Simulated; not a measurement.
# PrS2Cs, a composed functional: a self-consistent calculation at fixed positions

Program: an electronic-structure code (development build), plane waves with its own PAW datasets. The cell is a known structure type with other elements put in, at an estimated volume. It was generated, and needn't be a real material.

## Input

Lengths are in Å, energies in eV and positions fractional. Keys for the starting density, mixing and convergence are left out.

```yaml
crystal:
  lattice:
    - [4.221794, 0.0, 0.0]
    - [-2.110897, 3.656187, 0.0]
    - [-2.110897, 1.218729, 7.633765]
  atoms:
    - { symbol: Pr, position: [0.5, 0.5, 0.5] }
    - { symbol: S, position: [0.2329, 0.7671, 0.6987] }
    - { symbol: S, position: [0.7671, 0.2329, 0.3013] }
    - { symbol: Cs, position: [0.0, 0.0, 0.0] }
kpoints:
  mp_grid: { grid: [5, 5, 3], shift: [0.0, 0.0, 0.5] }
magnetization:
  spin_polarized: false
scf:
  occupations: { method: fermi_dirac, width: 0.013 }
  lower_state_search: "off"
hamiltonian:
  pseudopotentials: { kind: paw }
  xc: { exchange: r2scan, correlation: pbe }
basis:
  ecutwfc: 500
```

## Result

- Free energy: -14451.9641 eV per cell, -3612.9910 eV per atom (its zero depends on the PAW datasets)
- Energy extrapolated to zero smearing: -14451.9641 eV per cell
- Valence electrons: 34
- k-points at the start of the run: 24
- Spin: not polarised

Electrons near each atom are the smooth valence density's integral over a sphere (radii in Å: Pr 1.40, S 1.32, Cs 1.40). The spheres may overlap, only waves up to 11 Å⁻¹ are summed, and the values aren't ionic charges.

| Atom | Electrons |
|---|---|
| Pr 1 | 10.32 |
| S 2 | 5.42 |
| S 3 | 5.42 |
| Cs 4 | 6.74 |

Long-wave Fourier components of the smooth valence density, as its integral over the cell times exp(-iG·r), in electrons:

| h k l | d, Å | Re | Im |
|---|---|---|---|
| 0 0 1 | 7.634 | -7.14 | 0.00 |
| 0 0 2 | 3.817 | 5.75 | 0.00 |
| 0 1 0 | 3.611 | -2.04 | 0.00 |
| 1 0 0 | 3.611 | -2.04 | 0.00 |
| 1 -1 -1 | 3.611 | -2.04 | 0.00 |
| 0 1 1 | 3.483 | 3.96 | 0.00 |
| 1 0 -1 | 3.483 | 3.96 | 0.00 |
| 1 -1 0 | 3.483 | 3.96 | 0.00 |
| 0 1 -1 | 3.082 | 14.1 | 0.00 |
| 1 0 1 | 3.082 | 14.1 | 0.00 |
| 1 -1 -2 | 3.082 | 14.1 | 0.00 |
| 0 1 2 | 2.857 | -0.02 | 0.00 |
| 1 0 -2 | 2.857 | -0.02 | 0.00 |
| 1 -1 1 | 2.857 | -0.02 | 0.00 |

This state isn't known to be the ground state.
